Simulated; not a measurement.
# GaInTe4K2, a composed functional: a self-consistent calculation at fixed positions

Program: an electronic-structure code (development build), plane waves with its own PAW datasets. The cell is a crystal's, with a point defect. It was generated, and needn't be a real material.

## Input

Lengths are in Å, energies in eV and positions fractional. Keys for the starting density, mixing and convergence are left out.

```yaml
crystal:
  lattice:
    - [-4.219505, 4.222576, 3.673836]
    - [4.202147, -4.228507, 3.660661]
    - [4.212593, 4.221595, -3.680673]
  atoms:
    - { symbol: Ga, position: [0.721181, 0.224736, 0.457747] }
    - { symbol: In, position: [0.26158, 0.790348, 0.499009] }
    - { symbol: Te, position: [0.684376, 0.14918, 0.862814] }
    - { symbol: Te, position: [0.170942, 0.316849, 0.476679] }
    - { symbol: Te, position: [0.31585, 0.831193, 0.1262] }
    - { symbol: Te, position: [0.807547, 0.679361, 0.530578] }
    - { symbol: K, position: [0.24426, 0.210713, 0.97683] }
    - { symbol: K, position: [0.700053, 0.686653, 0.946275] }
kpoints:
  mp_grid: { grid: [3, 3, 3], shift: [0.0, 0.5, 0.5] }
magnetization:
  spin_polarized: false
scf:
  occupations: { method: fermi_dirac }
  lower_state_search: "off"
hamiltonian:
  pseudopotentials: { kind: paw }
  xc: { exchange: r2scan, correlation: pbe }
basis:
  ecutwfc: 500
```

## Result

- Free energy: -40469.9876 eV per cell, -5058.7485 eV per atom (its zero depends on the PAW datasets)
- Energy extrapolated to zero smearing: -40469.9873 eV per cell
- Valence electrons: 108
- k-points at the start of the run: 14
- Spin: not polarised

Electrons near each atom are the smooth valence density's integral over a sphere (radii in Å: Ga 1.40, In 1.40, Te 1.40, K 1.40). The spheres may overlap, only waves up to 11 Å⁻¹ are summed, and the values aren't ionic charges.

| Atom | Electrons |
|---|---|
| Ga 1 | 11.71 |
| In 2 | 11.33 |
| Te 3 | 14.15 |
| Te 4 | 14.08 |
| Te 5 | 14.17 |
| Te 6 | 14.11 |
| K 7 | 7.85 |
| K 8 | 7.86 |

Long-wave Fourier components of the smooth valence density, as its integral over the cell times exp(-iG·r), in electrons:

| h k l | d, Å | Re | Im |
|---|---|---|---|
| 1 -1 0 | 5.965 | -16.8 | -1.69 |
| 0 0 1 | 5.956 | -16.2 | 1.74 |
| 1 0 -1 | 5.542 | 3.20 | -1.58 |
| 0 1 -1 | 5.542 | 7.22 | 1.31 |
| 1 0 0 | 5.533 | -4.40 | 0.93 |
| 0 1 0 | 5.516 | 6.68 | -0.47 |
| 1 -1 1 | 4.222 | 0.91 | 5.94 |
| 1 -1 -1 | 4.207 | -0.13 | -5.87 |
| 1 1 -1 | 3.667 | 14.1 | 1.96 |
| 0 1 -2 | 3.359 | -32.6 | -1.87 |
| 2 -1 0 | 3.358 | 23.8 | 0.87 |
| 2 -1 -1 | 3.357 | -29.3 | -0.05 |
| 1 -2 1 | 3.356 | 25.8 | 2.01 |
| 1 0 -2 | 3.355 | 24.6 | -0.53 |

This state isn't known to be the ground state.
